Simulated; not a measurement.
# RhLiO2, a composed functional: a self-consistent calculation at fixed positions

Program: an electronic-structure code (development build), plane waves with its own PAW datasets. The cell is strained, with displaced atoms. It was generated, and needn't be a real material.

## Input

Lengths are in Å, energies in eV and positions fractional. Keys for the starting density, mixing and convergence are left out.

```yaml
crystal:
  lattice:
    - [3.046227, 0.013177, 0.025828]
    - [-1.511702, 2.606218, -0.003163]
    - [-1.478544, 0.882118, 4.767388]
  atoms:
    - { symbol: Rh, position: [0.97051, 0.961624, 0.001426], spin: 1.0 }
    - { symbol: Li, position: [0.50687, 0.512818, 0.514981] }
    - { symbol: O, position: [0.233753, 0.739587, 0.755443] }
    - { symbol: O, position: [0.734616, 0.253942, 0.24348] }
kpoints:
  mp_grid: { grid: [4, 4, 2], shift: [0, 0, 0] }
magnetization:
  spin_polarized: true
scf:
  occupations: { method: fermi_dirac }
hamiltonian:
  pseudopotentials: { kind: paw }
  xc:
    exchange: pbe
    correlation: pbe
    exx: { coeff: 0.488, omega: 0.215 }
basis:
  ecutwfc: 420
```

## Result

The hybrid ran on the mesh above. Its free energy and density were then corrected to a 7×7×4 mesh, by adding the change that a PBE run showed between the two meshes.

- Free energy: -7746.3529 eV per cell, -1936.5882 eV per atom (its zero depends on the PAW datasets)
- Valence electrons: 32
- k-points at the start of the run: 20
- Spin: collinear, with every site's spin moment under 0.01 μB

Electrons near each atom are the smooth valence density's integral over a sphere (radii in Å: Rh 1.40, Li 1.40, O 0.95). The spheres may overlap, only waves up to 11 Å⁻¹ are summed, and the values aren't ionic charges.

| Atom | Electrons |
|---|---|
| Rh 1 | 16.41 |
| Li 2 | 3.24 |
| O 3 | 5.74 |
| O 4 | 5.73 |

Long-wave Fourier components of the smooth valence density, as the integral over the cell of the density times exp(-iG·r), in electrons:

| h k l | d, Å | Re | Im |
|---|---|---|---|
| 0 0 1 | 4.776 | 11.8 | 0.10 |
| 1 0 0 | 2.606 | 7.46 | 1.79 |
| 1 -1 -1 | 2.574 | 7.53 | -0.64 |
| 0 1 0 | 2.567 | 6.84 | 2.31 |
| 1 -1 0 | 2.471 | 2.76 | -1.05 |
| 1 0 -1 | 2.464 | 2.61 | 1.05 |
| 0 1 1 | 2.460 | 2.47 | 1.55 |
| 0 0 2 | 2.388 | 2.69 | -0.52 |
| 1 0 1 | 2.145 | 15.3 | 1.76 |
| 1 -1 -2 | 2.105 | 15.1 | 0.53 |
| 0 1 -1 | 2.104 | 14.9 | 1.91 |
| 1 -1 1 | 1.945 | 4.53 | -0.37 |
| 0 1 2 | 1.938 | 4.68 | 1.81 |
| 1 0 -2 | 1.925 | 4.34 | 1.03 |

This state isn't known to be the ground state.
